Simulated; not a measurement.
# Ga2CdS4, PBE0: a self-consistent calculation at fixed positions

Program: an electronic-structure code (development build), plane waves with its own PAW datasets. The cell is strained, with displaced atoms. It was generated, and needn't be a real material.

## Input

Lengths are in Å, energies in eV and positions fractional. Keys for the starting density, mixing and convergence are left out.

```yaml
crystal:
  lattice:
    - [-0.001127, 5.492635, 0.06884]
    - [5.632071, -0.001127, -0.004235]
    - [2.819298, 2.683568, -4.956636]
  atoms:
    - { symbol: Ga, position: [0.550939, 0.501455, 0.998366] }
    - { symbol: Ga, position: [0.720955, 0.220587, 0.524502] }
    - { symbol: Cd, position: [0.999462, 0.964185, 0.027834] }
    - { symbol: S, position: [0.390129, 0.40677, 0.750727] }
    - { symbol: S, position: [0.596539, 0.114296, 0.263613] }
    - { symbol: S, position: [0.901973, 0.874917, 0.678603] }
    - { symbol: S, position: [0.149426, 0.623094, 0.254874] }
kpoints:
  mp_grid: { grid: [2, 2, 2], shift: [0, 0, 0] }
magnetization:
  spin_polarized: false
scf:
  occupations: { method: fermi_dirac }
hamiltonian:
  pseudopotentials: { kind: paw }
  xc: pbe0
basis:
  ecutwfc: 420
```

## Result

The hybrid ran on the mesh above. Its free energy and density were then corrected to a 4×4×4 mesh, by adding the change that a PBE run showed between the two meshes.

- Free energy: -19439.8247 eV per cell, -2777.1178 eV per atom (its zero depends on the PAW datasets)
- Valence electrons: 70
- k-points at the start of the run: 8
- Spin: not polarised

Electrons near each atom are the smooth valence density's integral over a sphere (radii in Å: Ga 1.40, Cd 1.40, S 1.32). The spheres may overlap, only waves up to 11 Å⁻¹ are summed, and the values aren't ionic charges.

| Atom | Electrons |
|---|---|
| Ga 1 | 12.29 |
| Ga 2 | 12.13 |
| Cd 3 | 18.90 |
| S 4 | 5.36 |
| S 5 | 5.47 |
| S 6 | 5.42 |
| S 7 | 5.44 |

Long-wave Fourier components of the smooth valence density, as the integral over the cell of the density times exp(-iG·r), in electrons:

| h k l | d, Å | Re | Im |
|---|---|---|---|
| 0 0 1 | 4.988 | 14.3 | -1.58 |
| 0 1 1 | 4.908 | 3.82 | 9.46 |
| 0 1 0 | 4.901 | 7.04 | -5.98 |
| 1 0 0 | 4.862 | 3.65 | 12.8 |
| 1 0 1 | 4.761 | 4.51 | -10.8 |
| 1 -1 0 | 3.933 | 14.6 | -6.55 |
| 1 1 1 | 3.931 | 15.4 | -4.48 |
| 1 -1 -1 | 3.117 | 30.5 | -13.0 |
| 1 1 0 | 3.113 | 31.7 | 14.5 |
| 1 1 2 | 3.062 | 31.9 | -14.0 |
| 1 -1 1 | 3.060 | 29.7 | 1.47 |
| 1 0 -1 | 2.876 | 7.11 | -4.19 |
| 0 1 2 | 2.865 | 5.39 | -11.3 |
| 0 1 -1 | 2.861 | -0.37 | 13.3 |

This state isn't known to be the ground state.
